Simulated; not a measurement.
# Mg2Te2, r2SCAN: a self-consistent calculation at fixed positions

Program: an electronic-structure code (development build), plane waves with its own PAW datasets. The cell matches entry 9008870 of the Crystallography Open Database, at 1.010 times its volume per atom.

## Input

Lengths are in Å, energies in eV and positions fractional. Keys for the starting density, mixing and convergence are left out.

```yaml
crystal:
  lattice:
    - [2.26757, 3.927541, 0.0]
    - [-2.26757, 3.927541, 0.0]
    - [0.0, 0.0, 7.354551]
  atoms:
    - { symbol: Mg, position: [0.33333, 0.33334, 0.0] }
    - { symbol: Mg, position: [0.66666, 0.66667, 0.5] }
    - { symbol: Te, position: [0.33333, 0.33334, 0.385] }
    - { symbol: Te, position: [0.66666, 0.66667, 0.885] }
kpoints:
  mp_grid: { grid: [5, 5, 3], shift: [0.0, 0.0, 0.5] }
magnetization:
  spin_polarized: false
scf:
  occupations: { method: gaussian, width: 0.0256 }
  lower_state_search: "off"
hamiltonian:
  pseudopotentials: { kind: paw }
  xc: r2scan
basis:
  ecutwfc: 500
```

## Result

- Free energy: -17846.6692 eV per cell, -4461.6673 eV per atom (its zero depends on the PAW datasets)
- Energy extrapolated to zero smearing: -17846.6692 eV per cell
- Valence electrons: 52
- k-points at the start of the run: 10
- Spin: not polarised

Electrons near each atom are the smooth valence density's integral over a sphere (radii in Å: Mg 1.40, Te 1.40). The spheres may overlap, only waves up to 11 Å⁻¹ are summed, and the values aren't ionic charges.

| Atom | Electrons |
|---|---|
| Mg 1 | 8.89 |
| Mg 2 | 8.89 |
| Te 3 | 14.29 |
| Te 4 | 14.29 |

Long-wave Fourier components of the smooth valence density, as its integral over the cell times exp(-iG·r), in electrons:

| h k l | d, Å | Re | Im |
|---|---|---|---|
| 0 1 0 | 3.928 | -19.4 | 0.00 |
| 1 0 0 | 3.928 | -19.4 | 0.00 |
| 1 1 0 | 3.928 | -19.4 | 0.00 |
| 0 0 2 | 3.677 | 18.0 | 22.0 |
| 0 1 1 | 3.465 | -12.2 | 0.87 |
| 0 1 -1 | 3.465 | 12.2 | 0.87 |
| 1 0 1 | 3.465 | -12.2 | 0.87 |
| 1 0 -1 | 3.465 | 12.2 | 0.87 |
| 1 1 1 | 3.465 | 12.2 | -0.87 |
| 1 1 -1 | 3.465 | -12.2 | -0.87 |
| 0 1 2 | 2.684 | -7.81 | -8.37 |
| 0 1 -2 | 2.684 | -7.81 | 8.37 |
| 1 0 2 | 2.684 | -7.81 | -8.37 |
| 1 0 -2 | 2.684 | -7.81 | 8.37 |

This state isn't known to be the ground state.
